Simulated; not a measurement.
# Sr3As3Na3, r2SCAN: a self-consistent calculation at fixed positions

Program: an electronic-structure code (development build), plane waves with its own PAW datasets. The cell matches entry 8104016 of the Crystallography Open Database, at 0.987 times its volume per atom.

## Input

Lengths are in Å, energies in eV and positions fractional. Keys for the starting density, mixing and convergence are left out.

```yaml
crystal:
  lattice:
    - [3.896743, 6.749353, 0.0]
    - [-3.896743, 6.749353, 0.0]
    - [0.0, 0.0, 4.564201]
  atoms:
    - { symbol: Sr, position: [0.58365, 0.41635, 0.5] }
    - { symbol: Sr, position: [0.41635, 0.0, 0.5] }
    - { symbol: Sr, position: [0.0, 0.58365, 0.5] }
    - { symbol: As, position: [0.0, 0.0, 0.5] }
    - { symbol: As, position: [0.33333, 0.33334, 0.0] }
    - { symbol: As, position: [0.66667, 0.66666, 0.0] }
    - { symbol: Na, position: [0.24098, 0.75902, 0.0] }
    - { symbol: Na, position: [0.75902, 0.0, 0.0] }
    - { symbol: Na, position: [0.0, 0.24098, 0.0] }
kpoints:
  mp_grid: { grid: [3, 3, 4], shift: [0.0, 0.0, 0.5] }
magnetization:
  spin_polarized: false
scf:
  occupations: { method: fermi_dirac }
  lower_state_search: "off"
hamiltonian:
  pseudopotentials: { kind: paw }
  xc: r2scan
basis:
  ecutwfc: 500
```

## Result

- Free energy: -29734.5612 eV per cell, -3303.8401 eV per atom (its zero depends on the PAW datasets)
- Energy extrapolated to zero smearing: -29734.5612 eV per cell
- Valence electrons: 102
- k-points at the start of the run: 6
- Spin: not polarised

Electrons near each atom are the smooth valence density's integral over a sphere (radii in Å: Sr 1.40, As 1.40, Na 1.40). The spheres may overlap, only waves up to 11 Å⁻¹ are summed, and the values aren't ionic charges.

| Atom | Electrons |
|---|---|
| Sr 1 | 8.02 |
| Sr 2 | 8.02 |
| Sr 3 | 8.02 |
| As 4 | 14.10 |
| As 5 | 14.11 |
| As 6 | 14.11 |
| Na 7 | 8.36 |
| Na 8 | 8.36 |
| Na 9 | 8.36 |

Long-wave Fourier components of the smooth valence density, as its integral over the cell times exp(-iG·r), in electrons:

| h k l | d, Å | Re | Im |
|---|---|---|---|
| 0 1 0 | 6.749 | 3.21 | 0.00 |
| 1 1 0 | 6.749 | 3.21 | 0.00 |
| 1 0 0 | 6.749 | 3.21 | 0.00 |
| 0 0 1 | 4.564 | 15.5 | 0.00 |
| 1 2 0 | 3.897 | 21.9 | 2.54 |
| 1 -1 0 | 3.897 | 21.9 | 2.54 |
| 2 1 0 | 3.897 | 21.9 | -2.54 |
| 0 1 1 | 3.781 | -11.0 | 0.00 |
| 0 1 -1 | 3.781 | -11.0 | 0.00 |
| 1 0 1 | 3.781 | -11.0 | 0.00 |
| 1 0 -1 | 3.781 | -11.0 | 0.00 |
| 1 1 1 | 3.781 | -11.0 | 0.00 |
| 1 1 -1 | 3.781 | -11.0 | 0.00 |
| 0 2 0 | 3.375 | 3.60 | 0.00 |

This state isn't known to be the ground state.
